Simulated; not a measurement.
# As2Cs2H4O8, BLYP: a self-consistent calculation at fixed positions

Program: an electronic-structure code (development build), plane waves with its own PAW datasets. The cell is a known structure type with other elements put in, at an estimated volume, with no exact symmetry. It was generated, and needn't be a real material.

## Input

Lengths are in Å, energies in eV and positions fractional. Keys for the starting density, mixing and convergence are left out.

```yaml
crystal:
  lattice:
    - [0.0293625, 5.6024454, 3.88911257]
    - [-0.03103862, -5.65918317, 3.96915792]
    - [5.70699615, 0.05969276, -3.93036193]
  atoms:
    - { symbol: As, position: [0.016936, 0.016062, 0.024136] }
    - { symbol: As, position: [0.737572, 0.251274, 0.497831] }
    - { symbol: Cs, position: [0.489518, 0.494824, 0.016948] }
    - { symbol: Cs, position: [0.236837, 0.737026, 0.476227] }
    - { symbol: H, position: [0.002943, 0.649292, 0.917188] }
    - { symbol: H, position: [0.724131, 0.10129, 0.101371] }
    - { symbol: H, position: [0.850526, 0.975912, 0.591419] }
    - { symbol: H, position: [0.394723, 0.264792, 0.428464] }
    - { symbol: O, position: [0.221864, 0.264329, 0.227816] }
    - { symbol: O, position: [0.042555, 0.971251, 0.767637] }
    - { symbol: O, position: [0.734475, 0.292287, 0.271129] }
    - { symbol: O, position: [0.039877, 0.460591, 0.74348] }
    - { symbol: O, position: [0.034608, 0.777997, 0.051427] }
    - { symbol: O, position: [0.738274, 0.952472, 0.936532] }
    - { symbol: O, position: [0.708113, 0.977556, 0.42782] }
    - { symbol: O, position: [0.529729, 0.261099, 0.567095] }
kpoints:
  mp_grid: { grid: [3, 3, 3], shift: [0.0, 0.5, 0.0] }
magnetization:
  spin_polarized: false
scf:
  occupations: { method: fermi_dirac }
  lower_state_search: "off"
hamiltonian:
  pseudopotentials: { kind: paw }
  xc: blyp
basis:
  ecutwfc: 420
```

## Result

- Free energy: -25729.6818 eV per cell, -1608.1051 eV per atom (its zero depends on the PAW datasets)
- Energy extrapolated to zero smearing: -25729.6818 eV per cell
- Valence electrons: 100
- k-points at the start of the run: 14
- Spin: not polarised

Electrons near each atom are the smooth valence density's integral over a sphere (radii in Å: As 1.40, Cs 1.40, H 0.66, O 0.95). The spheres may overlap, only waves up to 11 Å⁻¹ are summed, and the values aren't ionic charges.

| Atom | Electrons |
|---|---|
| As 1 | 17.15 |
| As 2 | 16.52 |
| Cs 3 | 6.69 |
| Cs 4 | 6.69 |
| H 5 | 1.13 |
| H 6 | 0.60 |
| H 7 | 0.61 |
| H 8 | 0.77 |
| O 9 | 5.96 |
| O 10 | 5.69 |
| O 11 | 5.77 |
| O 12 | 5.63 |
| O 13 | 5.96 |
| O 14 | 5.83 |
| O 15 | 5.80 |
| O 16 | 5.91 |

Long-wave Fourier components of the smooth valence density, as its integral over the cell times exp(-iG·r), in electrons:

| h k l | d, Å | Re | Im |
|---|---|---|---|
| 0 0 1 | 5.706 | 0.65 | -3.26 |
| 0 1 -1 | 5.656 | 15.8 | 17.2 |
| 1 -1 0 | 5.630 | 0.04 | -1.39 |
| 0 1 0 | 5.624 | 16.2 | -17.4 |
| 1 0 0 | 5.597 | 16.0 | 13.5 |
| 1 0 -1 | 5.569 | 17.9 | -17.9 |
| 1 -1 1 | 4.029 | 34.7 | 0.13 |
| 1 -1 -1 | 3.986 | 34.4 | 1.52 |
| 1 1 -1 | 3.929 | 1.23 | -0.29 |
| 0 1 -2 | 3.291 | 18.2 | -1.15 |
| 1 0 1 | 3.279 | 18.9 | -5.16 |
| 1 -2 1 | 3.273 | 4.45 | 17.3 |
| 0 1 1 | 3.272 | 2.26 | 15.5 |
| 1 0 -2 | 3.262 | 3.78 | 16.5 |

This state isn't known to be the ground state.
